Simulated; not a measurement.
# Pb2IF2, PBE with spin-orbit coupling: a self-consistent calculation at fixed positions

Program: an electronic-structure code (development build), plane waves with its own PAW datasets. The cell is a crystal's, with a point defect. It was generated, and needn't be a real material.

## Input

Lengths are in Å, energies in eV and positions fractional. Keys for the starting density, mixing and convergence are left out.

```yaml
crystal:
  lattice:
    - [4.120625, -0.09097, -0.022252]
    - [-0.09097, 4.193269, 0.011943]
    - [-0.046211, 0.024802, 8.667301]
  atoms:
    - { symbol: Pb, position: [0.3257, 0.251949, 0.166493] }
    - { symbol: Pb, position: [0.664328, 0.77412, 0.851172] }
    - { symbol: I, position: [0.737357, 0.6721, 0.367571] }
    - { symbol: F, position: [0.686686, 0.195027, 0.989468] }
    - { symbol: F, position: [0.205035, 0.739808, 0.996135] }
kpoints:
  mp_grid: { grid: [5, 4, 2], shift: [0.5, 0.0, 0.0] }
magnetization:
  noncollinear: true
  spin_orbit: true
scf:
  occupations: { method: fermi_dirac }
hamiltonian:
  pseudopotentials: { kind: paw_fr }
  xc: pbe
basis:
  ecutwfc: 420
```

## Result

- Free energy: -33023.0076 eV per cell, -6604.6015 eV per atom (its zero depends on the PAW datasets)
- Energy extrapolated to zero smearing: -33022.9602 eV per cell
- Valence electrons: 59
- k-points at the start of the run: 22
- Spin: spinor wavefunctions, with every site's spin moment under 0.01 μB

Electrons near each atom are the smooth valence density's integral over a sphere (radii in Å: Pb 1.40, I 1.40, F 0.96). The spheres may overlap, only waves up to 11 Å⁻¹ are summed, and the values aren't ionic charges.

| Atom | Electrons |
|---|---|
| Pb 1 | 11.93 |
| Pb 2 | 11.96 |
| I 3 | 15.10 |
| F 4 | 6.74 |
| F 5 | 6.68 |

Long-wave Fourier components of the smooth valence density, as its integral over the cell times exp(-iG·r), in electrons:

| h k l | d, Å | Re | Im |
|---|---|---|---|
| 0 0 1 | 8.667 | 16.8 | -11.9 |
| 0 0 2 | 4.333 | 3.27 | 14.9 |
| 0 1 0 | 4.190 | -2.98 | 11.6 |
| 1 0 0 | 4.117 | -11.0 | 12.1 |
| 0 1 1 | 3.780 | -0.86 | -0.49 |
| 0 1 -1 | 3.764 | 13.2 | -11.4 |
| 1 0 -1 | 3.734 | -0.08 | -8.07 |
| 1 0 1 | 3.704 | -9.31 | -7.26 |
| 0 1 2 | 3.020 | -20.5 | -2.44 |
| 0 1 -2 | 3.004 | 23.7 | 4.43 |
| 1 -1 0 | 3.003 | 10.9 | -4.09 |
| 1 0 -2 | 3.001 | 24.7 | 1.88 |
| 1 0 2 | 2.969 | -19.8 | -1.61 |
| 0 0 3 | 2.889 | 4.43 | -2.04 |

This state isn't known to be the ground state.
